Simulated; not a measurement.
# O6Sc2Pt2, a composed functional: a self-consistent calculation at fixed positions

Program: an electronic-structure code (development build), plane waves with its own PAW datasets. The cell is a known structure type with other elements put in, then strained and with its atoms displaced. It was generated, and needn't be a real material.

## Input

Lengths are in Å, energies in eV and positions fractional. Keys for the starting density, mixing and convergence are left out.

```yaml
crystal:
  lattice:
    - [3.114161, -0.032193, -0.024067]
    - [1.608166, -4.902512, -0.002445]
    - [0.056607, 0.014213, -7.237966]
  atoms:
    - { symbol: O, position: [0.930927, 0.196751, 0.729303] }
    - { symbol: O, position: [0.08973, 0.866311, 0.23682] }
    - { symbol: Sc, position: [0.216131, 0.489956, 0.7471] }
    - { symbol: Sc, position: [0.741948, 0.491251, 0.254952] }
    - { symbol: O, position: [0.634603, 0.741876, 0.951854] }
    - { symbol: O, position: [0.336349, 0.251519, 0.458482] }
    - { symbol: O, position: [0.350374, 0.244076, 0.05414] }
    - { symbol: O, position: [0.679863, 0.753047, 0.54209] }
    - { symbol: Pt, position: [0.974253, 0.984018, 0.00016] }
    - { symbol: Pt, position: [0.971645, 0.011229, 0.503535] }
kpoints:
  mp_grid: { grid: [6, 4, 3], shift: [0.0, 0.0, 0.0] }
magnetization:
  spin_polarized: false
scf:
  occupations: { method: fermi_dirac }
  lower_state_search: "off"
hamiltonian:
  pseudopotentials: { kind: paw }
  xc: { exchange: { slater: 0.16, rpbe: 0.84 }, correlation: pbesol }
basis:
  ecutwfc: 420
```

## Result

- Free energy: -32645.9688 eV per cell, -3264.5969 eV per atom (its zero depends on the PAW datasets)
- Energy extrapolated to zero smearing: -32645.8653 eV per cell
- Valence electrons: 94
- k-points at the start of the run: 38
- Spin: not polarised

Electrons near each atom are the smooth valence density's integral over a sphere (radii in Å: O 0.95, Sc 1.40, Pt 1.40). The spheres may overlap, only waves up to 11 Å⁻¹ are summed, and the values aren't ionic charges.

| Atom | Electrons |
|---|---|
| O 1 | 5.81 |
| O 2 | 5.82 |
| Sc 3 | 9.70 |
| Sc 4 | 9.42 |
| O 5 | 5.75 |
| O 6 | 5.77 |
| O 7 | 5.69 |
| O 8 | 5.76 |
| Pt 9 | 17.82 |
| Pt 10 | 17.98 |

Long-wave Fourier components of the smooth valence density, as its integral over the cell times exp(-iG·r), in electrons:

| h k l | d, Å | Re | Im |
|---|---|---|---|
| 0 0 1 | 7.237 | -0.94 | 0.14 |
| 0 1 0 | 4.886 | 17.3 | -1.65 |
| 0 1 -1 | 4.057 | -2.54 | 4.86 |
| 0 1 1 | 4.042 | 3.12 | 1.69 |
| 0 0 2 | 3.619 | 17.1 | -2.76 |
| 1 1 0 | 2.985 | 12.5 | 1.60 |
| 1 0 0 | 2.949 | 19.9 | 3.11 |
| 0 1 -2 | 2.914 | 30.0 | 3.73 |
| 0 1 2 | 2.902 | 27.2 | 0.25 |
| 1 1 1 | 2.772 | -3.87 | -1.94 |
| 1 0 1 | 2.746 | 2.07 | 1.07 |
| 1 1 -1 | 2.746 | 5.26 | 3.92 |
| 1 0 -1 | 2.716 | -4.72 | -3.11 |
| 0 2 0 | 2.443 | 8.68 | 2.74 |

This state isn't known to be the ground state.
